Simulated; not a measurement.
# Ru2PrGe2, PBE: a self-consistent calculation at fixed positions

Program: an electronic-structure code (development build), plane waves with its own PAW datasets. The cell is strained, with displaced atoms. It was generated, and needn't be a real material.

## Input

Lengths are in Å, energies in eV and positions fractional. Keys for the starting density, mixing and convergence are left out.

```yaml
crystal:
  lattice:
    - [0.00436, 4.244051, -0.01292]
    - [4.252839, 0.00436, 0.008382]
    - [2.118746, 2.139392, -4.99728]
  atoms:
    - { symbol: Ru, position: [0.763055, 0.234493, 0.498725] }
    - { symbol: Ru, position: [0.222867, 0.708249, 0.520815] }
    - { symbol: Pr, position: [0.016668, 0.000807, 0.987251] }
    - { symbol: Ge, position: [0.381783, 0.360446, 0.270659] }
    - { symbol: Ge, position: [0.647309, 0.649375, 0.738724] }
kpoints:
  mp_grid: { grid: [5, 5, 4], shift: [0.5, 0.0, 0.0] }
magnetization:
  spin_polarized: true
scf:
  occupations: { method: fermi_dirac }
hamiltonian:
  pseudopotentials: { kind: paw }
  xc: pbe
basis:
  ecutwfc: 420
```

## Result

- Free energy: -27284.6971 eV per cell, -5456.9394 eV per atom (its zero depends on the PAW datasets)
- Energy extrapolated to zero smearing: -27284.5938 eV per cell
- Valence electrons: 73
- k-points at the start of the run: 51
- Spin: collinear
- Total spin moment of the cell: about 2.1 μB

Electrons near each atom are the smooth valence density's integral over a sphere (radii in Å: Ru 1.40, Pr 1.40, Ge 1.40). The spheres may overlap, only waves up to 11 Å⁻¹ are summed, and the values aren't ionic charges. The spin moments are the program's own, from other spheres that don't overlap.

| Atom | Electrons | Spin moment, μB |
|---|---|---|
| Ru 1 | 15.42 | -0.06 |
| Ru 2 | 15.43 | -0.07 |
| Pr 3 | 10.40 | 2.05 |
| Ge 4 | 13.52 | 0.00 |
| Ge 5 | 13.66 | 0.00 |

Long-wave Fourier components of the smooth valence density, as its integral over the cell times exp(-iG·r), in electrons:

| h k l | d, Å | Re | Im |
|---|---|---|---|
| 0 0 1 | 4.995 | -19.6 | 2.45 |
| 0 1 0 | 3.919 | -7.84 | 0.02 |
| 1 0 1 | 3.915 | -8.34 | 1.62 |
| 0 1 1 | 3.907 | -7.98 | 1.56 |
| 1 0 0 | 3.898 | -4.15 | 0.68 |
| 1 1 1 | 3.007 | 5.75 | -6.27 |
| 1 -1 0 | 3.001 | 5.65 | 0.91 |
| 1 0 2 | 2.628 | 18.5 | -1.89 |
| 0 1 -1 | 2.627 | 22.1 | 0.22 |
| 0 1 2 | 2.617 | 18.9 | -0.46 |
| 1 0 -1 | 2.612 | 15.4 | -2.07 |
| 1 -1 1 | 2.580 | 17.6 | -3.07 |
| 1 1 2 | 2.578 | 20.2 | 2.02 |
| 1 1 0 | 2.575 | 17.1 | 3.53 |

This state isn't known to be the ground state. An open f shell has many self-consistent states, and a run often ends in a higher one.
